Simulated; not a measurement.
# As6V8, a composed functional: a self-consistent calculation at fixed positions

Program: an electronic-structure code (development build), plane waves with its own PAW datasets. The cell is a slab in vacuum. It was generated, and needn't be a real material.

## Input

Lengths are in Å, energies in eV and positions fractional. Keys for the starting density, mixing and convergence are left out.

```yaml
crystal:
  lattice:
    - [7.070244, 0.0, 0.0]
    - [1.912265, 8.998135, 0.0]
    - [0.0, 0.0, 20.12211851]
  atoms:
    - { symbol: As, position: [0.173406, 0.719695, 0.48668296] }
    - { symbol: As, position: [0.937483, 0.252, 0.51008384] }
    - { symbol: V, position: [0.045838, 0.970629, 0.49763674] }
    - { symbol: As, position: [0.703799, 0.627034, 0.53019509] }
    - { symbol: As, position: [0.389771, 0.349898, 0.46783664] }
    - { symbol: V, position: [0.073319, 0.477387, 0.49605876] }
    - { symbol: V, position: [0.894552, 0.724152, 0.42242073] }
    - { symbol: V, position: [0.249759, 0.240821, 0.57757927] }
    - { symbol: V, position: [0.486996, 0.815886, 0.45877119] }
    - { symbol: V, position: [0.618055, 0.1544, 0.53733124] }
    - { symbol: As, position: [0.740257, 0.986409, 0.43849737] }
    - { symbol: As, position: [0.377423, 0.976009, 0.55472319] }
    - { symbol: V, position: [0.42357, 0.530893, 0.55208786] }
    - { symbol: V, position: [0.695157, 0.438936, 0.43794317] }
kpoints:
  mp_grid: { grid: [3, 2, 1], shift: [0.5, 0.5, 0.0] }
magnetization:
  spin_polarized: false
scf:
  occupations: { method: fermi_dirac }
  lower_state_search: "off"
hamiltonian:
  pseudopotentials: { kind: paw }
  xc: { exchange: r2scan, correlation: pbe }
efield:
  axis: 3
  dipole_correction: true
basis:
  ecutwfc: 500
```

## Result

- Free energy: -52506.7827 eV per cell, -3750.4845 eV per atom (its zero depends on the PAW datasets)
- Energy extrapolated to zero smearing: -52506.4394 eV per cell
- Valence electrons: 194
- k-points at the start of the run: 3
- Spin: not polarised

Electrons near each atom are the smooth valence density's integral over a sphere (radii in Å: As 1.40, V 1.40). The spheres may overlap, only waves up to 11 Å⁻¹ are summed, and the values aren't ionic charges.

| Atom | Electrons |
|---|---|
| As 1 | 14.52 |
| As 2 | 14.27 |
| V 3 | 12.08 |
| As 4 | 14.24 |
| As 5 | 14.36 |
| V 6 | 12.16 |
| V 7 | 11.97 |
| V 8 | 11.90 |
| V 9 | 11.93 |
| V 10 | 11.90 |
| As 11 | 14.23 |
| As 12 | 14.21 |
| V 13 | 12.02 |
| V 14 | 11.83 |

Long-wave Fourier components of the smooth valence density, as its integral over the cell times exp(-iG·r), in electrons:

| h k l | d, Å | Re | Im |
|---|---|---|---|
| 0 0 1 | 20.122 | -184 | -2.63 |
| 0 0 2 | 10.061 | 156 | 4.50 |
| 0 1 0 | 8.998 | -5.71 | 1.04 |
| 0 1 1 | 8.214 | 17.3 | 0.56 |
| 0 1 -1 | 8.214 | -5.42 | -2.51 |
| 1 0 0 | 6.916 | -9.81 | 1.16 |
| 0 0 3 | 6.707 | -117 | -5.13 |
| 0 1 2 | 6.707 | -26.2 | -1.92 |
| 0 1 -2 | 6.707 | 13.2 | 3.48 |
| 1 0 1 | 6.540 | 23.4 | -7.31 |
| 1 0 -1 | 6.540 | -6.56 | 6.40 |
| 1 1 0 | 6.134 | -5.12 | 4.94 |
| 1 1 1 | 5.867 | 12.4 | -7.04 |
| 1 1 -1 | 5.867 | -6.17 | -1.28 |

This state isn't known to be the ground state.
